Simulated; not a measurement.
# RhSc, a composed functional: a self-consistent calculation at fixed positions

Program: an electronic-structure code (development build), plane waves with its own PAW datasets. The cell is a known structure type with other elements put in, then strained and with its atoms displaced. It was generated, and needn't be a real material.

## Input

Lengths are in Å, energies in eV and positions fractional. Keys for the starting density, mixing and convergence are left out.

```yaml
crystal:
  lattice:
    - [3.1338, 0.046781, 0.042041]
    - [0.046781, 3.114853, -0.047418]
    - [0.04693, -0.052931, 3.570709]
  atoms:
    - { symbol: Rh, position: [0.412649, 0.55091, 0.601639] }
    - { symbol: Sc, position: [0.940431, 0.104559, 0.932667] }
kpoints:
  mp_grid: { grid: [6, 6, 5], shift: [0.5, 0.0, 0.5] }
magnetization:
  spin_polarized: false
scf:
  occupations: { method: fermi_dirac }
  lower_state_search: "off"
hamiltonian:
  pseudopotentials: { kind: paw }
  xc: { exchange: slater, correlation: pbe }
basis:
  ecutwfc: 420
```

## Result

- Free energy: -8296.4043 eV per cell, -4148.2021 eV per atom (its zero depends on the PAW datasets)
- Energy extrapolated to zero smearing: -8296.3881 eV per cell
- Valence electrons: 28
- k-points at the start of the run: 90
- Spin: not polarised

Electrons near each atom are the smooth valence density's integral over a sphere (radii in Å: Rh 1.40, Sc 1.40). The spheres may overlap, only waves up to 11 Å⁻¹ are summed, and the values aren't ionic charges.

| Atom | Electrons |
|---|---|
| Rh 1 | 16.37 |
| Sc 2 | 10.01 |

Long-wave Fourier components of the smooth valence density, as the integral over the cell of the density times exp(-iG·r), in electrons:

| h k l | d, Å | Re | Im |
|---|---|---|---|
| 0 0 1 | 3.568 | -3.13 | 10.3 |
| 1 0 0 | 3.132 | -3.35 | -3.41 |
| 0 1 0 | 3.113 | -5.34 | -0.52 |
| 1 0 1 | 2.386 | 11.9 | 2.83 |
| 0 1 -1 | 2.382 | 10.3 | -1.75 |
| 1 0 -1 | 2.323 | 7.86 | 7.30 |
| 0 1 1 | 2.311 | 9.39 | -7.79 |
| 1 1 0 | 2.242 | 12.1 | 0.48 |
| 1 -1 0 | 2.175 | 7.15 | 9.58 |
| 1 1 -1 | 1.901 | -1.03 | -7.06 |
| 1 1 1 | 1.896 | -1.83 | 2.93 |
| 1 -1 1 | 1.891 | -5.40 | 2.34 |
| 1 -1 -1 | 1.825 | 2.52 | -3.61 |
| 0 0 2 | 1.784 | 3.79 | -2.64 |

This state isn't known to be the ground state.
